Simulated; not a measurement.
# S4Os2, r2SCAN: a self-consistent calculation at fixed positions

Program: an electronic-structure code (development build), plane waves with its own PAW datasets. The cell is a known structure type with other elements put in, at an estimated volume. It was generated, and needn't be a real material.

## Input

Lengths are in Å, energies in eV and positions fractional. Keys for the starting density, mixing and convergence are left out.

```yaml
crystal:
  lattice:
    - [3.684227, 0.0, 0.0]
    - [0.0, 3.684227, 0.0]
    - [0.0, 0.0, 7.52766]
  atoms:
    - { symbol: S, position: [0.0, 0.0, 0.0] }
    - { symbol: S, position: [0.5, 0.5, 0.0] }
    - { symbol: S, position: [0.5, 0.0, 0.63] }
    - { symbol: S, position: [0.0, 0.5, 0.37] }
    - { symbol: Os, position: [0.5, 0.0, 0.27] }
    - { symbol: Os, position: [0.0, 0.5, 0.73] }
kpoints:
  mp_grid: { grid: [5, 5, 3], shift: [0.5, 0.5, 0.5] }
magnetization:
  spin_polarized: false
scf:
  occupations: { method: fermi_dirac }
  lower_state_search: "off"
hamiltonian:
  pseudopotentials: { kind: paw }
  xc: r2scan
basis:
  ecutwfc: 500
```

## Result

- Free energy: -26412.4359 eV per cell, -4402.0727 eV per atom (its zero depends on the PAW datasets)
- Energy extrapolated to zero smearing: -26412.3537 eV per cell
- Valence electrons: 56
- k-points at the start of the run: 12
- Spin: not polarised

Electrons near each atom are the smooth valence density's integral over a sphere (radii in Å: S 1.32, Os 1.40). The spheres may overlap, only waves up to 11 Å⁻¹ are summed, and the values aren't ionic charges.

| Atom | Electrons |
|---|---|
| S 1 | 5.23 |
| S 2 | 5.23 |
| S 3 | 5.19 |
| S 4 | 5.19 |
| Os 5 | 14.46 |
| Os 6 | 14.46 |

Long-wave Fourier components of the smooth valence density, as the integral over the cell of the density times exp(-iG·r), in electrons:

| h k l | d, Å | Re | Im |
|---|---|---|---|
| 0 0 1 | 7.528 | -0.41 | 0.00 |
| 0 0 2 | 3.764 | -14.8 | 0.00 |
| 0 1 1 | 3.309 | 0.00 | -15.4 |
| 0 1 -1 | 3.309 | 0.00 | 15.4 |
| 1 0 1 | 3.309 | 0.00 | 15.4 |
| 1 0 -1 | 3.309 | 0.00 | -15.4 |
| 0 1 2 | 2.633 | 0.00 | -0.06 |
| 0 1 -2 | 2.633 | 0.00 | 0.06 |
| 1 0 2 | 2.633 | 0.00 | 0.06 |
| 1 0 -2 | 2.633 | 0.00 | -0.06 |
| 1 1 0 | 2.605 | -15.4 | 0.00 |
| 1 -1 0 | 2.605 | -15.4 | 0.00 |
| 0 0 3 | 2.509 | 11.6 | 0.00 |
| 1 1 1 | 2.462 | 7.40 | 0.00 |

This state isn't known to be the ground state.
